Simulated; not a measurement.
# O3TbV, r2SCAN: a self-consistent calculation at fixed positions

Program: an electronic-structure code (development build), plane waves with its own PAW datasets. The cell is a known structure type with other elements put in, then strained and with its atoms displaced. It was generated, and needn't be a real material.

## Input

Lengths are in Å, energies in eV and positions fractional. Keys for the starting density, mixing and convergence are left out.

```yaml
crystal:
  lattice:
    - [3.904174, 0.003156, 0.004776]
    - [0.003156, 3.867605, -0.020127]
    - [0.004776, -0.020127, 3.880805]
  atoms:
    - { symbol: O, position: [0.464227, 0.511296, 0.976166] }
    - { symbol: O, position: [0.017861, 0.502014, 0.494973] }
    - { symbol: O, position: [0.474464, 0.030301, 0.509099] }
    - { symbol: Tb, position: [0.013764, 0.982873, 0.039906] }
    - { symbol: V, position: [0.508349, 0.508781, 0.488659] }
kpoints:
  mp_grid: { grid: [5, 5, 5], shift: [0.5, 0.5, 0.0] }
magnetization:
  spin_polarized: false
scf:
  occupations: { method: fermi_dirac, width: 0.016 }
  lower_state_search: standard
hamiltonian:
  pseudopotentials: { kind: paw }
  xc: r2scan
basis:
  ecutwfc: 500
```

## Result

- Free energy: -14581.0836 eV per cell, -2916.2167 eV per atom (its zero depends on the PAW datasets)
- Energy extrapolated to zero smearing: -14581.0776 eV per cell
- Valence electrons: 50
- k-points at the start of the run: 63
- Spin: not polarised

Electrons near each atom are the smooth valence density's integral over a sphere (radii in Å: O 0.95, Tb 1.40, V 1.40). The spheres may overlap, only waves up to 11 Å⁻¹ are summed, and the values aren't ionic charges.

| Atom | Electrons |
|---|---|
| O 1 | 5.76 |
| O 2 | 5.75 |
| O 3 | 5.76 |
| Tb 4 | 16.68 |
| V 5 | 13.38 |

Long-wave Fourier components of the smooth valence density, as its integral over the cell times exp(-iG·r), in electrons:

| h k l | d, Å | Re | Im |
|---|---|---|---|
| 1 0 0 | 3.904 | -0.94 | -3.24 |
| 0 0 1 | 3.881 | -1.51 | -3.21 |
| 0 1 0 | 3.867 | -1.22 | 1.47 |
| 1 0 1 | 2.756 | 14.0 | -4.26 |
| 0 1 -1 | 2.754 | 13.7 | 4.18 |
| 1 1 0 | 2.750 | 14.2 | 0.71 |
| 1 0 -1 | 2.749 | 14.0 | 2.04 |
| 1 -1 0 | 2.745 | 14.2 | -1.89 |
| 0 1 1 | 2.725 | 14.2 | -0.62 |
| 1 -1 1 | 2.251 | 11.8 | -2.00 |
| 1 1 -1 | 2.250 | 12.8 | 3.09 |
| 1 1 1 | 2.238 | 12.6 | -1.37 |
| 1 -1 -1 | 2.232 | 12.6 | 2.39 |
| 2 0 0 | 1.952 | 21.1 | -0.31 |

This state isn't known to be the ground state.
